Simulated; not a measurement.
# Ca2H2I2, PBE: a self-consistent calculation at fixed positions

Program: an electronic-structure code (development build), plane waves with its own PAW datasets. The cell matches entry 9009167 of the Crystallography Open Database, at 1.015 times its volume per atom.

## Input

Lengths are in Å, energies in eV and positions fractional. Keys for the starting density, mixing and convergence are left out.

```yaml
crystal:
  lattice:
    - [4.090858, 0.0, 0.0]
    - [0.0, 4.090858, 0.0]
    - [0.0, 0.0, 8.984613]
  atoms:
    - { symbol: Ca, position: [0.0, 0.5, 0.16] }
    - { symbol: Ca, position: [0.5, 0.0, 0.84] }
    - { symbol: H, position: [0.0, 0.0, 0.0] }
    - { symbol: H, position: [0.5, 0.5, 0.0] }
    - { symbol: I, position: [0.0, 0.5, 0.675] }
    - { symbol: I, position: [0.5, 0.0, 0.325] }
kpoints:
  mp_grid: { grid: [5, 5, 2], shift: [0.0, 0.0, 0.0] }
magnetization:
  spin_polarized: false
scf:
  occupations: { method: fermi_dirac }
  lower_state_search: "off"
hamiltonian:
  pseudopotentials: { kind: paw }
  xc: pbe
basis:
  ecutwfc: 420
```

## Result

- Free energy: -18697.7565 eV per cell, -3116.2927 eV per atom (its zero depends on the PAW datasets)
- Energy extrapolated to zero smearing: -18697.7565 eV per cell
- Valence electrons: 56
- k-points at the start of the run: 12
- Spin: not polarised

Electrons near each atom are the smooth valence density's integral over a sphere (radii in Å: Ca 1.40, H 0.66, I 1.40). The spheres may overlap, only waves up to 11 Å⁻¹ are summed, and the values aren't ionic charges.

| Atom | Electrons |
|---|---|
| Ca 1 | 8.34 |
| Ca 2 | 8.34 |
| H 3 | 0.63 |
| H 4 | 0.63 |
| I 5 | 15.14 |
| I 6 | 15.14 |

Long-wave Fourier components of the smooth valence density, as its integral over the cell times exp(-iG·r), in electrons:

| h k l | d, Å | Re | Im |
|---|---|---|---|
| 0 0 1 | 8.985 | -2.68 | 0.00 |
| 0 0 2 | 4.492 | -19.8 | 0.00 |
| 0 1 1 | 3.723 | 0.00 | -10.3 |
| 0 1 -1 | 3.723 | 0.00 | 10.3 |
| 1 0 1 | 3.723 | 0.00 | 10.3 |
| 1 0 -1 | 3.723 | 0.00 | -10.3 |
| 0 1 2 | 3.025 | 0.00 | 26.7 |
| 0 1 -2 | 3.025 | 0.00 | -26.7 |
| 1 0 2 | 3.025 | 0.00 | -26.7 |
| 1 0 -2 | 3.025 | 0.00 | 26.7 |
| 0 0 3 | 2.995 | 10.3 | 0.00 |
| 1 1 0 | 2.893 | -28.8 | 0.00 |
| 1 -1 0 | 2.893 | -28.8 | 0.00 |
| 1 1 1 | 2.753 | 4.36 | 0.00 |

This state isn't known to be the ground state.
